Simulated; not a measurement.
# Pd3ErTi2Ge3, r2SCAN: a self-consistent calculation at fixed positions

Program: an electronic-structure code (development build), plane waves with its own PAW datasets. The cell is a crystal's, with a point defect. It was generated, and needn't be a real material.

## Input

Lengths are in Å, energies in eV and positions fractional. Keys for the starting density, mixing and convergence are left out.

```yaml
crystal:
  lattice:
    - [6.833111, -0.102079, 0.013786]
    - [-3.504959, 5.910126, -0.045921]
    - [0.007725, -0.025251, 3.829757]
  atoms:
    - { symbol: Pd, position: [0.265026, 0.984286, 0.523653] }
    - { symbol: Pd, position: [0.693383, 0.730369, 0.527965] }
    - { symbol: Pd, position: [0.983322, 0.285685, 0.462942] }
    - { symbol: Er, position: [0.570374, 0.013589, 0.009952] }
    - { symbol: Ti, position: [0.443507, 0.391995, 0.939006] }
    - { symbol: Ti, position: [0.006201, 0.571322, 0.953974] }
    - { symbol: Ge, position: [0.375589, 0.719544, 0.532161] }
    - { symbol: Ge, position: [0.642336, 0.335977, 0.502774] }
    - { symbol: Ge, position: [0.982614, 0.970257, 0.004219] }
kpoints:
  mp_grid: { grid: [3, 3, 5], shift: [0.0, 0.0, 0.5] }
magnetization:
  spin_polarized: false
scf:
  occupations: { method: fermi_dirac, width: 0.0476 }
  lower_state_search: standard
hamiltonian:
  pseudopotentials: { kind: paw }
  xc: r2scan
basis:
  ecutwfc: 500
```

## Result

- Free energy: -50974.3539 eV per cell, -5663.8171 eV per atom (its zero depends on the PAW datasets)
- Energy extrapolated to zero smearing: -50974.2696 eV per cell
- Valence electrons: 142
- k-points at the start of the run: 23
- Spin: not polarised

Electrons near each atom are the smooth valence density's integral over a sphere (radii in Å: Pd 1.40, Er 1.40, Ti 1.40, Ge 1.40). The spheres may overlap, only waves up to 11 Å⁻¹ are summed, and the values aren't ionic charges.

| Atom | Electrons |
|---|---|
| Pd 1 | 17.64 |
| Pd 2 | 17.74 |
| Pd 3 | 17.33 |
| Er 4 | 20.35 |
| Ti 5 | 10.83 |
| Ti 6 | 10.66 |
| Ge 7 | 13.81 |
| Ge 8 | 13.60 |
| Ge 9 | 13.02 |

Long-wave Fourier components of the smooth valence density, as its integral over the cell times exp(-iG·r), in electrons:

| h k l | d, Å | Re | Im |
|---|---|---|---|
| 1 -1 0 | 5.979 | -9.42 | 0.22 |
| 0 1 0 | 5.857 | 15.8 | 2.06 |
| 1 0 0 | 5.825 | -12.3 | 7.34 |
| 0 0 1 | 3.829 | -18.3 | 8.05 |
| 1 -2 0 | 3.434 | 2.50 | -11.5 |
| 2 -1 0 | 3.415 | 1.28 | 13.2 |
| 1 1 0 | 3.347 | -0.40 | -14.2 |
| 1 -1 1 | 3.240 | 3.90 | 1.22 |
| 0 1 -1 | 3.225 | 18.2 | 0.47 |
| 1 -1 -1 | 3.210 | -5.30 | -4.41 |
| 1 0 -1 | 3.205 | 0.91 | 8.68 |
| 1 0 1 | 3.195 | 6.72 | -1.80 |
| 0 1 1 | 3.186 | 5.91 | -6.96 |
| 2 -2 0 | 2.990 | 10.5 | -10.3 |

This state isn't known to be the ground state.
